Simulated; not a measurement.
# Na2I2O6, r2SCANh: a self-consistent calculation at fixed positions

Program: an electronic-structure code (development build), plane waves with its own PAW datasets. The cell is strained, with displaced atoms. It was generated, and needn't be a real material.

## Input

Lengths are in Å, energies in eV and positions fractional. Keys for the starting density, mixing and convergence are left out.

```yaml
crystal:
  lattice:
    - [4.761472, 0.129379, 0.062814]
    - [-1.543327, 5.516884, 0.045079]
    - [0.09357, 0.047848, 7.72543]
  atoms:
    - { symbol: Na, position: [0.911233, 0.017155, 0.795399] }
    - { symbol: Na, position: [0.938656, 0.023979, 0.305564] }
    - { symbol: I, position: [0.590953, 0.336894, 0.048679] }
    - { symbol: I, position: [0.652606, 0.394154, 0.564142] }
    - { symbol: O, position: [0.977507, 0.281575, 0.057044] }
    - { symbol: O, position: [0.953879, 0.281614, 0.547416] }
    - { symbol: O, position: [0.77665, 0.630709, 0.394916] }
    - { symbol: O, position: [0.408711, 0.107319, 0.859275] }
    - { symbol: O, position: [0.448251, 0.109299, 0.215084] }
    - { symbol: O, position: [0.730982, 0.591846, 0.733456] }
kpoints:
  mp_grid: { grid: [2, 2, 1], shift: [0, 0, 0] }
magnetization:
  spin_polarized: false
scf:
  occupations: { method: fermi_dirac }
hamiltonian:
  pseudopotentials: { kind: paw }
  xc: r2scanh
basis:
  ecutwfc: 500
```

## Result

The hybrid ran on the mesh above. Its free energy and density were then corrected to a 4×3×3 mesh, by adding the change that an r2SCAN run showed between the two meshes.

- Free energy: -21434.9829 eV per cell, -2143.4983 eV per atom (its zero depends on the PAW datasets)
- Valence electrons: 88
- k-points at the start of the run: 4
- Spin: not polarised

Electrons near each atom are the smooth valence density's integral over a sphere (radii in Å: Na 1.40, I 1.40, O 0.95). The spheres may overlap, only waves up to 11 Å⁻¹ are summed, and the values aren't ionic charges.

| Atom | Electrons |
|---|---|
| Na 1 | 8.27 |
| Na 2 | 8.31 |
| I 3 | 15.38 |
| I 4 | 16.47 |
| O 5 | 5.62 |
| O 6 | 5.88 |
| O 7 | 5.71 |
| O 8 | 5.56 |
| O 9 | 5.72 |
| O 10 | 5.85 |

Long-wave Fourier components of the smooth valence density, as its integral over the cell times exp(-iG·r), in electrons:

| h k l | d, Å | Re | Im |
|---|---|---|---|
| 0 0 1 | 7.723 | -0.39 | 2.24 |
| 0 1 0 | 5.556 | -4.42 | -33.3 |
| 1 0 0 | 4.619 | -3.50 | 32.7 |
| 0 1 1 | 4.548 | 7.54 | -14.0 |
| 0 1 -1 | 4.474 | 11.4 | -4.47 |
| 1 -1 0 | 4.072 | 9.10 | -23.7 |
| 1 0 1 | 4.015 | -12.9 | -10.4 |
| 1 0 -1 | 3.914 | -3.63 | -9.97 |
| 0 0 2 | 3.861 | 4.62 | -5.89 |
| 1 -1 1 | 3.621 | -2.50 | 1.53 |
| 1 -1 -1 | 3.583 | -5.43 | -2.65 |
| 0 1 2 | 3.197 | -38.7 | 1.88 |
| 1 1 0 | 3.191 | 17.1 | -7.92 |
| 0 1 -2 | 3.145 | -7.79 | -33.3 |

This state isn't known to be the ground state.
